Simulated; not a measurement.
# Au2Tl2Cl8, PBE: a self-consistent calculation at fixed positions

Program: an electronic-structure code (development build), plane waves with its own PAW datasets. The cell is strained, with displaced atoms. It was generated, and needn't be a real material.

## Input

Lengths are in Å, energies in eV and positions fractional. Keys for the starting density, mixing and convergence are left out.

```yaml
crystal:
  lattice:
    - [0.094858, 5.764622, -0.118864]
    - [6.326686, -2.782177, -0.049928]
    - [2.270261, 0.226187, -9.677259]
  atoms:
    - { symbol: Au, position: [0.011706, 0.529842, 0.511125] }
    - { symbol: Au, position: [0.49785, 0.482978, 0.005051] }
    - { symbol: Tl, position: [0.235042, 0.991293, 0.759949] }
    - { symbol: Tl, position: [0.752193, 0.969011, 0.258502] }
    - { symbol: Cl, position: [0.790851, 0.122293, 0.578072] }
    - { symbol: Cl, position: [0.67206, 0.904836, 0.92303] }
    - { symbol: Cl, position: [0.22707, 0.868884, 0.421353] }
    - { symbol: Cl, position: [0.344884, 0.139502, 0.072188] }
    - { symbol: Cl, position: [0.69349, 0.540383, 0.629771] }
    - { symbol: Cl, position: [0.189337, 0.450381, 0.862801] }
    - { symbol: Cl, position: [0.276099, 0.472616, 0.362413] }
    - { symbol: Cl, position: [0.790756, 0.520022, 0.150197] }
kpoints:
  mp_grid: { grid: [4, 3, 2], shift: [0.0, 0.5, 0.0] }
magnetization:
  spin_polarized: false
scf:
  occupations: { method: fermi_dirac, width: 0.0162 }
  lower_state_search: "off"
hamiltonian:
  pseudopotentials: { kind: paw }
  xc: pbe
basis:
  ecutwfc: 420
```

## Result

- Free energy: -57828.8110 eV per cell, -4819.0676 eV per atom (its zero depends on the PAW datasets)
- Energy extrapolated to zero smearing: -57828.8110 eV per cell
- Valence electrons: 120
- k-points at the start of the run: 14
- Spin: not polarised

Electrons near each atom are the smooth valence density's integral over a sphere (radii in Å: Au 1.40, Tl 1.40, Cl 1.28). The spheres may overlap, only waves up to 11 Å⁻¹ are summed, and the values aren't ionic charges.

| Atom | Electrons |
|---|---|
| Au 1 | 18.17 |
| Au 2 | 18.06 |
| Tl 3 | 11.08 |
| Tl 4 | 11.08 |
| Cl 5 | 6.12 |
| Cl 6 | 6.11 |
| Cl 7 | 6.34 |
| Cl 8 | 6.35 |
| Cl 9 | 6.32 |
| Cl 10 | 6.21 |
| Cl 11 | 6.24 |
| Cl 12 | 6.24 |

Long-wave Fourier components of the smooth valence density, as its integral over the cell times exp(-iG·r), in electrons:

| h k l | d, Å | Re | Im |
|---|---|---|---|
| 0 0 1 | 9.631 | -0.37 | 0.32 |
| 0 1 0 | 6.179 | -17.6 | 2.39 |
| 0 1 1 | 5.896 | 2.69 | -6.14 |
| 1 0 0 | 5.264 | -1.84 | -1.09 |
| 1 -1 0 | 5.177 | 2.40 | -1.91 |
| 1 0 1 | 4.919 | -22.8 | 2.37 |
| 0 0 2 | 4.816 | 19.8 | -0.47 |
| 0 1 -1 | 4.705 | -0.76 | -7.62 |
| 1 -1 -1 | 4.692 | 24.1 | 0.98 |
| 1 -1 1 | 4.439 | 41.2 | -2.96 |
| 1 0 -1 | 4.368 | -42.1 | -2.45 |
| 0 1 2 | 4.348 | -42.5 | 4.00 |
| 1 0 2 | 3.831 | 15.2 | -1.24 |
| 1 -1 -2 | 3.649 | 13.4 | -1.55 |

This state isn't known to be the ground state.
